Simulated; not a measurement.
# Au2Br6Cs2, PBE: a self-consistent calculation at fixed positions

Program: an electronic-structure code (development build), plane waves with its own PAW datasets. The cell is strained, with displaced atoms. It was generated, and needn't be a real material.

## Input

Lengths are in Å, energies in eV and positions fractional. Keys for the starting density, mixing and convergence are left out.

```yaml
crystal:
  lattice:
    - [0.001243, 7.45905, 0.011566]
    - [7.635002, 0.001243, -0.071048]
    - [3.869894, 3.721719, -5.449176]
  atoms:
    - { symbol: Au, position: [0.044514, 0.964615, 0.971763] }
    - { symbol: Au, position: [0.513792, 0.520793, 0.97045] }
    - { symbol: Br, position: [0.241175, 0.179694, 0.985379] }
    - { symbol: Br, position: [0.181169, 0.745103, 0.041335] }
    - { symbol: Br, position: [0.775371, 0.771831, 0.001376] }
    - { symbol: Br, position: [0.766678, 0.274113, 0.006957] }
    - { symbol: Br, position: [0.781835, 0.751962, 0.527773] }
    - { symbol: Br, position: [0.361606, 0.331005, 0.364096] }
    - { symbol: Cs, position: [0.749439, 0.275382, 0.478118] }
    - { symbol: Cs, position: [0.270802, 0.77291, 0.520075] }
kpoints:
  mp_grid: { grid: [3, 3, 4], shift: [0.0, 0.5, 0.5] }
magnetization:
  spin_polarized: false
scf:
  occupations: { method: fermi_dirac }
  lower_state_search: "off"
hamiltonian:
  pseudopotentials: { kind: paw }
  xc: pbe
basis:
  ecutwfc: 420
```

## Result

- Free energy: -54341.8474 eV per cell, -5434.1847 eV per atom (its zero depends on the PAW datasets)
- Energy extrapolated to zero smearing: -54341.8324 eV per cell
- Valence electrons: 98
- k-points at the start of the run: 18
- Spin: not polarised

Electrons near each atom are the smooth valence density's integral over a sphere (radii in Å: Au 1.40, Br 1.40, Cs 1.40). The spheres may overlap, only waves up to 11 Å⁻¹ are summed, and the values aren't ionic charges.

| Atom | Electrons |
|---|---|
| Au 1 | 18.63 |
| Au 2 | 18.12 |
| Br 3 | 6.28 |
| Br 4 | 7.20 |
| Br 5 | 6.24 |
| Br 6 | 6.07 |
| Br 7 | 6.18 |
| Br 8 | 6.47 |
| Cs 9 | 6.70 |
| Cs 10 | 6.69 |

Long-wave Fourier components of the smooth valence density, as its integral over the cell times exp(-iG·r), in electrons:

| h k l | d, Å | Re | Im |
|---|---|---|---|
| 0 1 1 | 6.297 | -2.11 | 6.16 |
| 0 1 0 | 6.186 | -1.00 | 7.07 |
| 1 0 0 | 6.153 | 0.11 | -1.28 |
| 1 0 1 | 6.135 | 3.18 | -3.10 |
| 0 0 1 | 5.419 | 31.8 | 1.48 |
| 1 1 1 | 5.336 | 31.0 | -1.84 |
| 1 -1 0 | 5.334 | 28.4 | -14.5 |
| 1 -1 -1 | 3.831 | 27.4 | -11.1 |
| 1 1 2 | 3.823 | 28.9 | 1.82 |
| 0 2 1 | 3.817 | 27.3 | 2.87 |
| 1 1 0 | 3.781 | 30.3 | -0.95 |
| 1 -1 1 | 3.772 | 27.7 | -3.33 |
| 2 0 1 | 3.729 | 26.4 | -10.8 |
| 0 1 2 | 3.289 | 7.52 | 5.77 |

This state isn't known to be the ground state.
